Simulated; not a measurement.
# C4OSNH11, PBE: a self-consistent calculation at fixed positions

Program: an electronic-structure code (development build), plane waves with its own PAW datasets. The system is an isolated atom, molecule or cluster in a periodic box.

## Input

Lengths are in Å, energies in eV and positions fractional. Keys for the starting density, mixing and convergence are left out.

```yaml
crystal:
  lattice:
    - [15.898667, 0.0, 0.0]
    - [0.0, 15.600699, 0.0]
    - [0.0, 0.0, 15.938738]
  atoms:
    - { symbol: C, position: [0.593038774, 0.513783784, 0.604844244] }
    - { symbol: O, position: [0.573276198, 0.539744496, 0.521536851] }
    - { symbol: C, position: [0.516392172, 0.480234357, 0.486125778] }
    - { symbol: C, position: [0.512881838, 0.492291586, 0.39253199] }
    - { symbol: S, position: [0.48222496, 0.602819258, 0.367671126] }
    - { symbol: "N", position: [0.43348666, 0.496933102, 0.522389037] }
    - { symbol: C, position: [0.413500858, 0.42169326, 0.579053228] }
    - { symbol: H, position: [0.64239561, 0.554096527, 0.627891208] }
    - { symbol: H, position: [0.612398616, 0.448476345, 0.606553866] }
    - { symbol: H, position: [0.53747024, 0.520466167, 0.643294671] }
    - { symbol: H, position: [0.537054305, 0.416196535, 0.497164841] }
    - { symbol: H, position: [0.574501346, 0.482208789, 0.364667762] }
    - { symbol: H, position: [0.468623038, 0.44919853, 0.364710622] }
    - { symbol: H, position: [0.55806015, 0.635565499, 0.356705329] }
    - { symbol: H, position: [0.389410888, 0.493932981, 0.475938758] }
    - { symbol: H, position: [0.465271447, 0.412827232, 0.621244102] }
    - { symbol: H, position: [0.404687056, 0.364434501, 0.541895132] }
    - { symbol: H, position: [0.35760439, 0.436287465, 0.615058453] }
kpoints:
  mp_grid: { grid: [1, 1, 1], shift: [0.0, 0.0, 0.0] }
magnetization:
  spin_polarized: false
scf:
  occupations: { method: fermi_dirac }
  lower_state_search: "off"
hamiltonian:
  pseudopotentials: { kind: paw }
  xc: pbe
basis:
  ecutwfc: 420
```

## Result

- Free energy: -3032.1052 eV per cell, -168.4503 eV per atom (its zero depends on the PAW datasets)
- Energy extrapolated to zero smearing: -3032.1052 eV per cell
- Valence electrons: 44
- k-points at the start of the run: 1
- Spin: not polarised

Electrons near each atom are the smooth valence density's integral over a sphere (radii in Å: C 1.06, O 0.95, S 1.32, N 1.02, H 0.66). The spheres may overlap, only waves up to 11 Å⁻¹ are summed, and the values aren't ionic charges.

| Atom | Electrons |
|---|---|
| C 1 | 4.83 |
| O 2 | 5.97 |
| C 3 | 4.99 |
| C 4 | 4.58 |
| S 5 | 5.66 |
| N 6 | 5.43 |
| C 7 | 4.67 |
| H 8 | 0.91 |
| H 9 | 0.92 |
| H 10 | 0.90 |
| H 11 | 0.93 |
| H 12 | 0.88 |
| H 13 | 0.90 |
| H 14 | 0.78 |
| H 15 | 0.97 |
| H 16 | 0.91 |
| H 17 | 0.90 |
| H 18 | 0.89 |

Long-wave Fourier components of the smooth valence density, as its integral over the cell times exp(-iG·r), in electrons:

| h k l | d, Å | Re | Im |
|---|---|---|---|
| 0 0 1 | 15.939 | -36.5 | -0.08 |
| 1 0 0 | 15.899 | -39.2 | 1.10 |
| 0 1 0 | 15.601 | -40.1 | 1.21 |
| 1 0 1 | 11.256 | 31.9 | 0.64 |
| 1 0 -1 | 11.256 | 33.2 | -2.00 |
| 0 1 1 | 11.149 | 37.2 | -0.79 |
| 0 1 -1 | 11.149 | 29.7 | 0.33 |
| 1 1 0 | 11.135 | 33.3 | -2.86 |
| 1 -1 0 | 11.135 | 38.1 | -0.05 |
| 1 1 1 | 9.128 | -30.5 | -0.39 |
| 1 1 -1 | 9.128 | -25.1 | 3.22 |
| 1 -1 1 | 9.128 | -27.7 | 1.14 |
| 1 -1 -1 | 9.128 | -36.1 | -0.03 |
| 0 0 2 | 7.969 | 19.4 | -2.12 |

This state isn't known to be the ground state.
